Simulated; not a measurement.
# La2NiO4, PBE: a self-consistent calculation at fixed positions

Program: an electronic-structure code (development build), plane waves with its own PAW datasets. The cell is disordered. It was generated, and needn't be a real material.

## Input

Lengths are in Å, energies in eV and positions fractional. Keys for the starting density, mixing and convergence are left out.

```yaml
crystal:
  lattice:
    - [4.683573, -0.302578, 0.528754]
    - [-0.150771, 4.855639, 0.114542]
    - [-0.601228, 0.404352, 4.409295]
  atoms:
    - { symbol: La, position: [0.619335, 0.191275, 0.44088] }
    - { symbol: La, position: [0.269224, 0.619566, 0.817046] }
    - { symbol: Ni, position: [0.972102, 0.085737, 0.962205] }
    - { symbol: O, position: [0.771777, 0.69703, 0.650135] }
    - { symbol: O, position: [0.875503, 0.788144, 0.300719] }
    - { symbol: O, position: [0.222322, 0.865305, 0.271792] }
    - { symbol: O, position: [0.531005, 0.690247, 0.300513] }
kpoints:
  mp_grid: { grid: [4, 4, 4], shift: [0.0, 0.5, 0.5] }
magnetization:
  spin_polarized: false
scf:
  occupations: { method: fermi_dirac }
  lower_state_search: "off"
hamiltonian:
  pseudopotentials: { kind: paw }
  xc: pbe
basis:
  ecutwfc: 420
```

## Result

- Free energy: -20602.8493 eV per cell, -2943.2642 eV per atom (its zero depends on the PAW datasets)
- Energy extrapolated to zero smearing: -20602.7931 eV per cell
- Valence electrons: 64
- k-points at the start of the run: 32
- Spin: not polarised

Electrons near each atom are the smooth valence density's integral over a sphere (radii in Å: La 1.40, Ni 1.38, O 0.95). The spheres may overlap, only waves up to 11 Å⁻¹ are summed, and the values aren't ionic charges.

| Atom | Electrons |
|---|---|
| La 1 | 8.28 |
| La 2 | 8.31 |
| Ni 3 | 17.75 |
| O 4 | 5.61 |
| O 5 | 5.63 |
| O 6 | 5.65 |
| O 7 | 5.67 |

Long-wave Fourier components of the smooth valence density, as its integral over the cell times exp(-iG·r), in electrons:

| h k l | d, Å | Re | Im |
|---|---|---|---|
| 0 1 0 | 4.806 | 12.2 | 9.06 |
| 1 0 0 | 4.702 | 9.90 | 5.41 |
| 0 0 1 | 4.437 | 4.90 | -3.28 |
| 1 -1 0 | 3.522 | 11.2 | 7.22 |
| 0 1 1 | 3.466 | 14.9 | -12.3 |
| 1 0 -1 | 3.256 | 16.1 | -10.8 |
| 1 1 0 | 3.220 | 16.2 | -2.08 |
| 1 0 1 | 3.198 | 16.4 | -0.46 |
| 0 1 -1 | 3.087 | 3.93 | -3.54 |
| 1 -1 -1 | 2.901 | 14.2 | 10.8 |
| 1 1 1 | 2.691 | 12.0 | -6.28 |
| 1 -1 1 | 2.635 | 2.56 | 13.3 |
| 1 1 -1 | 2.529 | 14.8 | -4.36 |
| 0 2 0 | 2.403 | -5.31 | -14.6 |

This state isn't known to be the ground state.
